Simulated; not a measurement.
# SnLiMgPd, a composed functional: a self-consistent calculation at fixed positions

Program: an electronic-structure code (development build), plane waves with its own PAW datasets. The cell is strained, with displaced atoms. It was generated, and needn't be a real material.

## Input

Lengths are in Å, energies in eV and positions fractional. Keys for the starting density, mixing and convergence are left out.

```yaml
crystal:
  lattice:
    - [0.055632, 3.339229, 3.208333]
    - [3.207941, 0.029775, 3.234189]
    - [3.27914, 3.436285, -0.041424]
  atoms:
    - { symbol: Sn, position: [0.998015, 0.985268, 0.975095], spin: 0.0 }
    - { symbol: Li, position: [0.761352, 0.768321, 0.763448], spin: 0.0 }
    - { symbol: Mg, position: [0.434329, 0.483256, 0.537052], spin: 0.0 }
    - { symbol: Pd, position: [0.24349, 0.262709, 0.313938], spin: 1.0 }
kpoints:
  mp_grid: { grid: [3, 3, 3], shift: [0, 0, 0] }
magnetization:
  spin_polarized: true
scf:
  occupations: { method: methfessel_paxton, width: 0.0132 }
  lower_state_search: full
hamiltonian:
  pseudopotentials: { kind: paw }
  xc: { preset: r2scan0, exx: 0.318 }
basis:
  ecutwfc: 500
```

## Result

The hybrid ran on the mesh above. Its free energy and density were then corrected to a 5×5×5 mesh, by adding the change that an r2SCAN run showed between the two meshes.

- Free energy: -15156.1182 eV per cell, -3789.0295 eV per atom (its zero depends on the PAW datasets)
- Valence electrons: 45
- Spin: collinear, with every site's spin moment under 0.01 μB

Electrons near each atom are the smooth valence density's integral over a sphere (radii in Å: Sn 1.40, Li 1.40, Mg 1.40, Pd 1.40). The spheres may overlap, only waves up to 11 Å⁻¹ are summed, and the values aren't ionic charges.

| Atom | Electrons |
|---|---|
| Sn 1 | 12.33 |
| Li 2 | 2.85 |
| Mg 3 | 9.02 |
| Pd 4 | 17.47 |

Long-wave Fourier components of the smooth valence density, as the integral over the cell of the density times exp(-iG·r), in electrons:

| h k l | d, Å | Re | Im |
|---|---|---|---|
| 0 0 1 | 3.860 | -3.15 | -7.27 |
| 1 1 1 | 3.797 | 7.26 | 10.7 |
| 0 1 0 | 3.751 | 1.06 | -11.4 |
| 1 0 0 | 3.714 | 3.23 | -14.4 |
| 1 0 1 | 3.370 | 2.26 | 7.70 |
| 1 1 0 | 3.241 | 0.67 | 5.42 |
| 0 1 1 | 3.214 | 2.78 | 7.34 |
| 1 1 2 | 2.372 | 19.7 | -4.54 |
| 0 1 -1 | 2.360 | 22.6 | 4.57 |
| 2 1 1 | 2.313 | 20.5 | 1.67 |
| 1 0 -1 | 2.287 | 20.6 | 6.68 |
| 1 -1 0 | 2.283 | 22.4 | 2.52 |
| 1 2 1 | 2.277 | 20.5 | -0.50 |
| 1 0 2 | 2.051 | 4.20 | 6.08 |

This state isn't known to be the ground state.
